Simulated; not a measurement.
# Co2Br2F2, PBE +U with spin-orbit coupling: a self-consistent calculation at fixed positions

Program: an electronic-structure code (development build), plane waves with its own PAW datasets. The cell is a known structure type with other elements put in, at an estimated volume. It was generated, and needn't be a real material.

## Input

Lengths are in Å, energies in eV and positions fractional. Keys for the starting density, mixing and convergence are left out.

```yaml
crystal:
  lattice:
    - [3.72643, 0.0, 0.0]
    - [0.0, 3.72643, 0.0]
    - [0.0, 0.0, 6.766412]
  atoms:
    - { symbol: Co, position: [0.0, 0.5, 0.195], spin: 3, spin_axis: [0.0, 0.0, 1.0] }
    - { symbol: Co, position: [0.5, 0.0, 0.805], spin: -3, spin_axis: [0.0, 0.0, 1.0] }
    - { symbol: Br, position: [0.0, 0.5, 0.65] }
    - { symbol: Br, position: [0.5, 0.0, 0.35] }
    - { symbol: F, position: [0.5, 0.5, 0.0] }
    - { symbol: F, position: [0.0, 0.0, 0.0] }
kpoints:
  mp_grid: { grid: [5, 5, 3], shift: [0.5, 0.5, 0.5] }
magnetization:
  noncollinear: true
  spin_orbit: true
scf:
  occupations: { method: gaussian, width: 0.0676 }
hamiltonian:
  pseudopotentials: { kind: paw_fr }
  xc: pbe
  hubbard:
    projectors: all-electron-ortho-atomic
    sites: [{ species: Co, l: d, u_eff: 6.87 }]
basis:
  ecutwfc: 420
```

## Result

- Free energy: -17432.8984 eV per cell, -2905.4831 eV per atom (its zero depends on the PAW datasets)
- Energy extrapolated to zero smearing: -17432.8984 eV per cell
- Valence electrons: 62
- k-points at the start of the run: 13
- Spin: spinor wavefunctions
- Total spin moment of the cell: about (0.0, 0.0, 0.0) μB

Electrons near each atom are the smooth valence density's integral over a sphere (radii in Å: Co 1.39, Br 1.40, F 0.96). The spheres may overlap, only waves up to 11 Å⁻¹ are summed, and the values aren't ionic charges. The spin moments are the program's own, under a smooth weight round each atom that overlaps its neighbours', so an atom can show some of a neighbour's spin and they needn't add up to the total.

| Atom | Electrons | Spin moment (x, y, z), μB |
|---|---|---|
| Co 1 | 15.67 | 0.00, 0.00, 2.71 |
| Co 2 | 15.67 | 0.00, 0.00, -2.71 |
| Br 3 | 6.17 | 0.00, 0.00, -0.02 |
| Br 4 | 6.17 | 0.00, 0.00, 0.02 |
| F 5 | 6.70 | 0.00, 0.00, 0.00 |
| F 6 | 6.70 | 0.00, 0.00, 0.00 |

Eigenvalues of the Hubbard occupation matrices (spin and orbital together):

- Co 1 3d: 0.04 0.05 0.05 1.00 1.00 1.00 1.00 1.00 1.00 1.00
- Co 2 3d: 0.04 0.05 0.05 1.00 1.00 1.00 1.00 1.00 1.00 1.00

Long-wave Fourier components of the smooth valence density, as its integral over the cell times exp(-iG·r), in electrons:

| h k l | d, Å | Re | Im |
|---|---|---|---|
| 0 0 1 | 6.766 | 17.1 | 0.00 |
| 0 0 2 | 3.383 | -10.6 | 0.00 |
| 0 1 1 | 3.264 | 0.00 | 18.7 |
| 0 1 -1 | 3.264 | 0.00 | -18.7 |
| 1 0 1 | 3.264 | 0.00 | -18.7 |
| 1 0 -1 | 3.264 | 0.00 | 18.7 |
| 1 1 0 | 2.635 | -17.3 | 0.00 |
| 1 -1 0 | 2.635 | -17.3 | 0.00 |
| 0 1 2 | 2.505 | 0.00 | 17.8 |
| 0 1 -2 | 2.505 | 0.00 | -17.8 |
| 1 0 2 | 2.505 | 0.00 | -17.8 |
| 1 0 -2 | 2.505 | 0.00 | 17.8 |
| 1 1 1 | 2.455 | 4.27 | 0.00 |
| 1 1 -1 | 2.455 | 4.27 | 0.00 |

This state isn't known to be the ground state.
